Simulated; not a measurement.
# Sn2Sr2N2, BLYP: a self-consistent calculation at fixed positions

Program: an electronic-structure code (development build), plane waves with its own PAW datasets. The cell is a known structure type with other elements put in, then strained and with its atoms displaced. It was generated, and needn't be a real material.

## Input

Lengths are in Å, energies in eV and positions fractional. Keys for the starting density, mixing and convergence are left out.

```yaml
crystal:
  lattice:
    - [1.748916, 3.027058, 0.000604]
    - [-1.710313, 3.00477, 0.004128]
    - [-0.011523, 0.008935, 11.688801]
  atoms:
    - { symbol: Sn, position: [0.047948, 0.955313, 0.005386] }
    - { symbol: Sn, position: [0.04815, 0.970341, 0.510378] }
    - { symbol: Sr, position: [0.414578, 0.303176, 0.259611] }
    - { symbol: Sr, position: [0.607238, 0.725187, 0.719198] }
    - { symbol: "N", position: [0.642412, 0.769466, 0.070158] }
    - { symbol: "N", position: [0.290933, 0.311054, 0.608446] }
kpoints:
  mp_grid: { grid: [6, 6, 2], shift: [0.0, 0.5, 0.5] }
magnetization:
  spin_polarized: false
scf:
  occupations: { method: fermi_dirac }
  lower_state_search: "off"
hamiltonian:
  pseudopotentials: { kind: paw }
  xc: blyp
basis:
  ecutwfc: 420
```

## Result

- Free energy: -19963.2787 eV per cell, -3327.2131 eV per atom (its zero depends on the PAW datasets)
- Energy extrapolated to zero smearing: -19963.2306 eV per cell
- Valence electrons: 58
- k-points at the start of the run: 36
- Spin: not polarised

Electrons near each atom are the smooth valence density's integral over a sphere (radii in Å: Sn 1.40, Sr 1.40, N 1.02). The spheres may overlap, only waves up to 11 Å⁻¹ are summed, and the values aren't ionic charges.

| Atom | Electrons |
|---|---|
| Sn 1 | 12.62 |
| Sn 2 | 12.42 |
| Sr 3 | 8.18 |
| Sr 4 | 8.40 |
| N 5 | 4.94 |
| N 6 | 4.95 |

Long-wave Fourier components of the smooth valence density, as its integral over the cell times exp(-iG·r), in electrons:

| h k l | d, Å | Re | Im |
|---|---|---|---|
| 0 0 1 | 11.689 | -1.74 | 1.25 |
| 0 0 2 | 5.844 | 12.4 | -12.3 |
| 0 0 3 | 3.896 | 7.41 | 1.51 |
| 1 0 0 | 3.017 | 4.92 | -4.85 |
| 1 1 0 | 3.016 | 7.27 | -0.50 |
| 0 1 0 | 2.984 | 12.8 | 4.27 |
| 1 0 -1 | 2.922 | 1.35 | 3.57 |
| 0 0 4 | 2.922 | 19.1 | -5.35 |
| 1 1 1 | 2.921 | 6.23 | -3.54 |
| 1 0 1 | 2.921 | -1.95 | 5.59 |
| 1 1 -1 | 2.919 | -6.14 | -0.50 |
| 0 1 1 | 2.893 | -3.53 | 5.65 |
| 0 1 -1 | 2.890 | 6.48 | 5.57 |
| 1 0 -2 | 2.682 | 19.3 | -5.55 |

This state isn't known to be the ground state.
